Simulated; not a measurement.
# Na6S8Sb2, r2SCAN: a self-consistent calculation at fixed positions

Program: an electronic-structure code (development build), plane waves with its own PAW datasets. The cell is disordered. It was generated, and needn't be a real material.

## Input

Lengths are in Å, energies in eV and positions fractional. Keys for the starting density, mixing and convergence are left out.

```yaml
crystal:
  lattice:
    - [8.202147, 0.297916, -1.242771]
    - [-0.67557, 6.583605, 0.706688]
    - [-0.717143, -0.653458, 7.048328]
  atoms:
    - { symbol: Na, position: [0.313404, 0.775721, 0.98426] }
    - { symbol: Na, position: [0.996076, 0.052822, 0.912094] }
    - { symbol: Na, position: [0.580402, 0.946135, 0.385321] }
    - { symbol: Na, position: [0.626583, 0.228128, 0.812225] }
    - { symbol: Na, position: [0.366066, 0.296399, 0.081844] }
    - { symbol: Na, position: [0.670073, 0.723439, 0.874193] }
    - { symbol: S, position: [0.126211, 0.619836, 0.301948] }
    - { symbol: S, position: [0.348733, 0.750879, 0.589806] }
    - { symbol: S, position: [0.219148, 0.984411, 0.291477] }
    - { symbol: S, position: [0.0105, 0.366253, 0.623241] }
    - { symbol: S, position: [0.595432, 0.524115, 0.499658] }
    - { symbol: S, position: [0.846444, 0.747706, 0.283428] }
    - { symbol: S, position: [0.066973, 0.870794, 0.576558] }
    - { symbol: S, position: [0.936186, 0.456693, 0.007063] }
    - { symbol: Sb, position: [0.768954, 0.34121, 0.28163] }
    - { symbol: Sb, position: [0.297607, 0.3237, 0.512485] }
kpoints:
  mp_grid: { grid: [3, 3, 3], shift: [0.5, 0.0, 0.5] }
magnetization:
  spin_polarized: false
scf:
  occupations: { method: fermi_dirac }
  lower_state_search: "off"
hamiltonian:
  pseudopotentials: { kind: paw }
  xc: r2scan
basis:
  ecutwfc: 500
```

## Result

- Free energy: -29177.2310 eV per cell, -1823.5769 eV per atom (its zero depends on the PAW datasets)
- Energy extrapolated to zero smearing: -29177.1179 eV per cell
- Valence electrons: 132
- k-points at the start of the run: 14
- Spin: not polarised

Electrons near each atom are the smooth valence density's integral over a sphere (radii in Å: Na 1.40, S 1.32, Sb 1.40). The spheres may overlap, only waves up to 11 Å⁻¹ are summed, and the values aren't ionic charges.

| Atom | Electrons |
|---|---|
| Na 1 | 8.21 |
| Na 2 | 8.25 |
| Na 3 | 8.26 |
| Na 4 | 8.25 |
| Na 5 | 8.22 |
| Na 6 | 8.26 |
| S 7 | 5.19 |
| S 8 | 5.20 |
| S 9 | 5.27 |
| S 10 | 5.13 |
| S 11 | 5.25 |
| S 12 | 5.18 |
| S 13 | 5.09 |
| S 14 | 5.18 |
| Sb 15 | 12.91 |
| Sb 16 | 12.93 |

Long-wave Fourier components of the smooth valence density, as the integral over the cell of the density times exp(-iG·r), in electrons:

| h k l | d, Å | Re | Im |
|---|---|---|---|
| 1 0 0 | 8.011 | -4.51 | -2.35 |
| 0 0 1 | 6.887 | -7.51 | -9.21 |
| 0 1 0 | 6.634 | -7.39 | -9.05 |
| 1 0 -1 | 6.019 | 1.98 | 9.01 |
| 1 -1 0 | 5.314 | -1.90 | -6.28 |
| 1 1 0 | 4.926 | 3.15 | -4.31 |
| 0 1 1 | 4.788 | 2.86 | 8.21 |
| 0 1 -1 | 4.767 | 8.22 | -0.20 |
| 1 0 1 | 4.676 | 6.45 | 5.19 |
| 1 -1 -1 | 4.601 | 7.93 | -12.7 |
| 1 1 -1 | 4.327 | 8.30 | -12.5 |
| 2 0 0 | 4.005 | -13.8 | -0.42 |
| 2 0 -1 | 3.914 | -6.25 | -6.07 |
| 1 -1 1 | 3.900 | -10.2 | 7.89 |

This state isn't known to be the ground state.
